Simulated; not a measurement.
# Bi4Nd2Au2, PBE: a self-consistent calculation at fixed positions

Program: an electronic-structure code (development build), plane waves with its own PAW datasets. The cell is strained, with displaced atoms. It was generated, and needn't be a real material.

## Input

Lengths are in Å, energies in eV and positions fractional. Keys for the starting density, mixing and convergence are left out.

```yaml
crystal:
  lattice:
    - [4.629462, 0.000113, -0.000785]
    - [0.000113, 4.630009, -0.000826]
    - [-0.001681, -0.00177, 9.917496]
  atoms:
    - { symbol: Bi, position: [0.267676, 0.269112, 0.817313], spin: 0.0 }
    - { symbol: Bi, position: [0.757804, 0.772668, 0.186083], spin: 0.0 }
    - { symbol: Nd, position: [0.777907, 0.741729, 0.769298], spin: 3.0 }
    - { symbol: Nd, position: [0.227407, 0.251522, 0.239338], spin: -3.0 }
    - { symbol: Bi, position: [0.763776, 0.266157, 0.499133], spin: 0.0 }
    - { symbol: Bi, position: [0.239102, 0.756183, 0.508758], spin: 0.0 }
    - { symbol: Au, position: [0.730856, 0.266757, 0.000376], spin: 0.0 }
    - { symbol: Au, position: [0.263237, 0.749115, 0.990459], spin: 0.0 }
kpoints:
  mp_grid: { grid: [4, 4, 2], shift: [0.0, 0.0, 0.5] }
magnetization:
  spin_polarized: true
scf:
  occupations: { method: fermi_dirac, width: 0.019 }
hamiltonian:
  pseudopotentials: { kind: paw }
  xc: pbe
basis:
  ecutwfc: 420
```

## Result

- Free energy: -90551.1854 eV per cell, -11318.8982 eV per atom (its zero depends on the PAW datasets)
- Energy extrapolated to zero smearing: -90551.1823 eV per cell
- Valence electrons: 126
- k-points at the start of the run: 16
- Spin: collinear
- Total spin moment of the cell: about 0.0 μB

Electrons near each atom are the smooth valence density's integral over a sphere (radii in Å: Bi 1.40, Nd 1.40, Au 1.40). The spheres may overlap, only waves up to 11 Å⁻¹ are summed, and the values aren't ionic charges. The spin moments are the program's own, from other spheres that don't overlap.

| Atom | Electrons | Spin moment, μB |
|---|---|---|
| Bi 1 | 12.95 | -0.02 |
| Bi 2 | 12.92 | 0.02 |
| Nd 3 | 11.57 | 3.29 |
| Nd 4 | 11.55 | -3.30 |
| Bi 5 | 12.86 | 0.01 |
| Bi 6 | 12.86 | 0.00 |
| Au 7 | 17.88 | 0.01 |
| Au 8 | 17.88 | 0.00 |

Long-wave Fourier components of the smooth valence density, as its integral over the cell times exp(-iG·r), in electrons:

| h k l | d, Å | Re | Im |
|---|---|---|---|
| 0 0 1 | 9.918 | 21.8 | 1.55 |
| 0 0 2 | 4.959 | 18.7 | 2.10 |
| 0 1 0 | 4.630 | -2.75 | 0.11 |
| 1 0 0 | 4.630 | 1.06 | -0.06 |
| 0 1 -1 | 4.196 | -0.36 | 3.21 |
| 1 0 -1 | 4.196 | -7.42 | 1.56 |
| 0 1 1 | 4.195 | -1.56 | -2.60 |
| 1 0 1 | 4.194 | -1.77 | -1.00 |
| 0 1 -2 | 3.385 | -11.3 | 1.71 |
| 1 0 -2 | 3.385 | -14.0 | 1.02 |
| 0 1 2 | 3.384 | 7.86 | -1.98 |
| 1 0 2 | 3.383 | 7.51 | -1.09 |
| 0 0 3 | 3.306 | -12.6 | 4.35 |
| 1 1 0 | 3.274 | 11.1 | 1.39 |

This state isn't known to be the ground state. An open f shell has many self-consistent states, and a run often ends in a higher one.
